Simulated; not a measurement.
# S6PdTa2, PBE with spin-orbit coupling: a self-consistent calculation at fixed positions

Program: an electronic-structure code (development build), plane waves with its own PAW datasets. The cell is strained, with displaced atoms. It was generated, and needn't be a real material.

## Input

Lengths are in Å, energies in eV and positions fractional. Keys for the starting density, mixing and convergence are left out.

```yaml
crystal:
  lattice:
    - [-0.018075, 3.201594, -0.030051]
    - [5.733115, -1.633354, -0.021906]
    - [-1.480138, 1.692016, -8.915899]
  atoms:
    - { symbol: S, position: [0.957688, 0.766002, 0.738518] }
    - { symbol: S, position: [0.997559, 0.1937, 0.245026] }
    - { symbol: Pd, position: [0.014968, 0.002244, 0.996452] }
    - { symbol: S, position: [0.823729, 0.69613, 0.141132] }
    - { symbol: S, position: [0.205235, 0.322273, 0.866856] }
    - { symbol: Ta, position: [0.310416, 0.926759, 0.30102] }
    - { symbol: Ta, position: [0.707055, 0.064564, 0.686622] }
    - { symbol: S, position: [0.336457, 0.208549, 0.529346] }
    - { symbol: S, position: [0.700587, 0.768381, 0.454038] }
kpoints:
  mp_grid: { grid: [6, 3, 2], shift: [0.0, 0.5, 0.0] }
magnetization:
  noncollinear: true
  spin_orbit: true
scf:
  occupations: { method: fermi_dirac }
hamiltonian:
  pseudopotentials: { kind: paw_fr }
  xc: pbe
basis:
  ecutwfc: 420
```

## Result

- Free energy: -32302.6046 eV per cell, -3589.1783 eV per atom (its zero depends on the PAW datasets)
- Energy extrapolated to zero smearing: -32302.5828 eV per cell
- Valence electrons: 80
- k-points at the start of the run: 20
- Spin: spinor wavefunctions, with every site's spin moment under 0.01 μB

Electrons near each atom are the smooth valence density's integral over a sphere (radii in Å: S 1.32, Pd 1.40, Ta 1.40). The spheres may overlap, only waves up to 11 Å⁻¹ are summed, and the values aren't ionic charges.

| Atom | Electrons |
|---|---|
| S 1 | 5.44 |
| S 2 | 5.66 |
| Pd 3 | 17.44 |
| S 4 | 5.55 |
| S 5 | 5.38 |
| Ta 6 | 11.85 |
| Ta 7 | 11.51 |
| S 8 | 5.68 |
| S 9 | 5.65 |

Long-wave Fourier components of the smooth valence density, as its integral over the cell times exp(-iG·r), in electrons:

| h k l | d, Å | Re | Im |
|---|---|---|---|
| 0 0 1 | 8.909 | 4.98 | -0.69 |
| 0 1 0 | 5.653 | 34.8 | 0.90 |
| 0 1 -1 | 5.152 | -2.53 | 0.47 |
| 0 1 1 | 4.468 | 12.0 | -1.52 |
| 0 0 2 | 4.455 | -1.38 | -0.42 |
| 0 1 -2 | 3.800 | 3.21 | -0.60 |
| 0 1 2 | 3.260 | 1.63 | -2.23 |
| 1 -1 1 | 3.073 | 6.96 | 0.46 |
| 1 0 0 | 3.041 | 12.5 | -0.07 |
| 1 0 1 | 3.016 | 8.85 | -1.58 |
| 1 -1 0 | 3.011 | 12.6 | -1.11 |
| 0 0 3 | 2.970 | 14.9 | 1.93 |
| 0 2 0 | 2.827 | 7.35 | -1.11 |
| 0 2 -1 | 2.825 | 5.73 | 0.02 |

This state isn't known to be the ground state.
